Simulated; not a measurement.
# Ba2Ti2O6, r2SCAN +U: a self-consistent calculation at fixed positions

Program: an electronic-structure code (development build), plane waves with its own PAW datasets. The cell matches entry 2100860 of the Crystallography Open Database, at 1.028 times its volume per atom.

## Input

Lengths are in Å, energies in eV and positions fractional. Keys for the starting density, mixing and convergence are left out.

```yaml
crystal:
  lattice:
    - [4.03674691, 0.0, 0.0]
    - [0.0, 4.03674691, 0.0]
    - [0.0, 0.0, 8.11023005]
  atoms:
    - { symbol: Ba, position: [0.0, 0.0, 0.0] }
    - { symbol: Ba, position: [0.0, 0.0, 0.5] }
    - { symbol: Ti, position: [0.5, 0.5, 0.25] }
    - { symbol: Ti, position: [0.5, 0.5, 0.75] }
    - { symbol: O, position: [0.5, 0.5, 0.0] }
    - { symbol: O, position: [0.5, 0.5, 0.5] }
    - { symbol: O, position: [0.5, 0.0, 0.25] }
    - { symbol: O, position: [0.5, 0.0, 0.75] }
    - { symbol: O, position: [0.0, 0.5, 0.25] }
    - { symbol: O, position: [0.0, 0.5, 0.75] }
kpoints:
  mp_grid: { grid: [5, 5, 3], shift: [0.5, 0.5, 0.5] }
magnetization:
  spin_polarized: true
scf:
  occupations: { method: cold, width: 0.0703 }
hamiltonian:
  pseudopotentials: { kind: paw }
  xc: r2scan
  hubbard:
    projectors: all-electron-ortho-atomic
    sites: [{ species: Ti, l: d, u_eff: 5.09 }]
basis:
  ecutwfc: 500
```

## Result

- Free energy: -20359.0538 eV per cell, -2035.9054 eV per atom (its zero depends on the PAW datasets)
- Energy extrapolated to zero smearing: -20359.0538 eV per cell
- Valence electrons: 80
- k-points at the start of the run: 12
- Spin: collinear, with every site's spin moment under 0.01 μB

Electrons near each atom are the smooth valence density's integral over a sphere (radii in Å: Ba 1.40, Ti 1.40, O 0.95). The spheres may overlap, only waves up to 11 Å⁻¹ are summed, and the values aren't ionic charges.

| Atom | Electrons |
|---|---|
| Ba 1 | 7.42 |
| Ba 2 | 7.42 |
| Ti 3 | 11.33 |
| Ti 4 | 11.33 |
| O 5 | 5.75 |
| O 6 | 5.75 |
| O 7 | 5.75 |
| O 8 | 5.75 |
| O 9 | 5.75 |
| O 10 | 5.75 |

Long-wave Fourier components of the smooth valence density, as its integral over the cell times exp(-iG·r), in electrons:

| h k l | d, Å | Re | Im |
|---|---|---|---|
| 0 0 2 | 4.055 | -16.9 | 0.00 |
| 0 1 0 | 4.037 | -16.9 | 0.00 |
| 1 0 0 | 4.037 | -16.9 | 0.00 |
| 0 1 2 | 2.861 | 10.9 | 0.00 |
| 0 1 -2 | 2.861 | 10.9 | 0.00 |
| 1 0 2 | 2.861 | 10.9 | 0.00 |
| 1 0 -2 | 2.861 | 10.9 | 0.00 |
| 1 1 0 | 2.854 | 10.9 | 0.00 |
| 1 -1 0 | 2.854 | 10.9 | 0.00 |
| 1 1 2 | 2.334 | 14.7 | 0.00 |
| 1 1 -2 | 2.334 | 14.7 | 0.00 |
| 1 -1 2 | 2.334 | 14.7 | 0.00 |
| 1 -1 -2 | 2.334 | 14.7 | 0.00 |
| 0 0 4 | 2.028 | 30.3 | 0.00 |

This state isn't known to be the ground state.
